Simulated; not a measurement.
# O6Ba2YRuH, r2SCAN: a self-consistent calculation at fixed positions

Program: an electronic-structure code (development build), plane waves with its own PAW datasets. The cell is a crystal's, with a point defect. It was generated, and needn't be a real material.

## Input

Lengths are in Å, energies in eV and positions fractional. Keys for the starting density, mixing and convergence are left out.

```yaml
crystal:
  lattice:
    - [-0.090833, 4.375373, 4.261854]
    - [4.0891, -0.037139, 4.208159]
    - [3.994718, 4.227297, 0.057243]
  atoms:
    - { symbol: O, position: [0.719567, 0.277429, 0.259088] }
    - { symbol: O, position: [0.279253, 0.729741, 0.255508] }
    - { symbol: O, position: [0.270981, 0.71934, 0.748228] }
    - { symbol: O, position: [0.730203, 0.268653, 0.721056] }
    - { symbol: O, position: [0.277612, 0.287966, 0.715553] }
    - { symbol: O, position: [0.72464, 0.69799, 0.283183] }
    - { symbol: Ba, position: [0.230632, 0.226038, 0.257949] }
    - { symbol: Ba, position: [0.773309, 0.762865, 0.745311] }
    - { symbol: "Y", position: [0.968997, 0.015849, 0.007039] }
    - { symbol: Ru, position: [0.487928, 0.500991, 0.478551], spin: 2.0 }
    - { symbol: H, position: [0.228693, 0.562042, 0.414555] }
kpoints:
  mp_grid: { grid: [4, 4, 4], shift: [0.0, 0.5, 0.0] }
magnetization:
  spin_polarized: true
scf:
  occupations: { method: cold, width: 0.015 }
hamiltonian:
  pseudopotentials: { kind: paw }
  xc: r2scan
basis:
  ecutwfc: 500
```

## Result

- Free energy: -25114.4941 eV per cell, -2283.1358 eV per atom (its zero depends on the PAW datasets)
- Energy extrapolated to zero smearing: -25114.4941 eV per cell
- Valence electrons: 84
- k-points at the start of the run: 32
- Spin: collinear
- Total spin moment of the cell: about 2.0 μB

Electrons near each atom are the smooth valence density's integral over a sphere (radii in Å: O 0.95, Ba 1.40, Y 1.40, Ru 1.40, H 0.66). The spheres may overlap, only waves up to 11 Å⁻¹ are summed, and the values aren't ionic charges. The spin moments are the program's own, from other spheres that don't overlap.

| Atom | Electrons | Spin moment, μB |
|---|---|---|
| O 1 | 5.85 | 0.07 |
| O 2 | 5.96 | 0.02 |
| O 3 | 5.70 | 0.06 |
| O 4 | 5.68 | 0.01 |
| O 5 | 5.82 | 0.14 |
| O 6 | 5.77 | 0.12 |
| Ba 7 | 7.37 | 0.01 |
| Ba 8 | 7.38 | 0.01 |
| Y 9 | 9.04 | 0.00 |
| Ru 10 | 16.88 | 0.81 |
| H 11 | 1.05 | 0.00 |

Long-wave Fourier components of the smooth valence density, as the integral over the cell of the density times exp(-iG·r), in electrons:

| h k l | d, Å | Re | Im |
|---|---|---|---|
| 1 0 0 | 4.961 | -8.53 | -0.06 |
| 0 1 0 | 4.882 | -10.6 | -0.58 |
| 1 1 1 | 4.821 | -11.7 | -2.82 |
| 0 0 1 | 4.737 | -9.73 | -2.28 |
| 1 0 1 | 4.316 | 18.4 | 4.02 |
| 1 1 0 | 4.205 | 20.2 | 1.74 |
| 0 1 1 | 4.084 | 19.1 | 1.80 |
| 2 1 1 | 3.052 | 12.4 | 3.75 |
| 1 -1 0 | 3.034 | 12.9 | 2.18 |
| 0 1 -1 | 2.973 | 13.6 | -1.17 |
| 1 2 1 | 2.932 | 12.8 | 1.99 |
| 1 0 -1 | 2.927 | 12.6 | -0.15 |
| 1 1 2 | 2.903 | 11.1 | 2.93 |
| 2 0 1 | 2.635 | -4.58 | -0.61 |

This state isn't known to be the ground state.
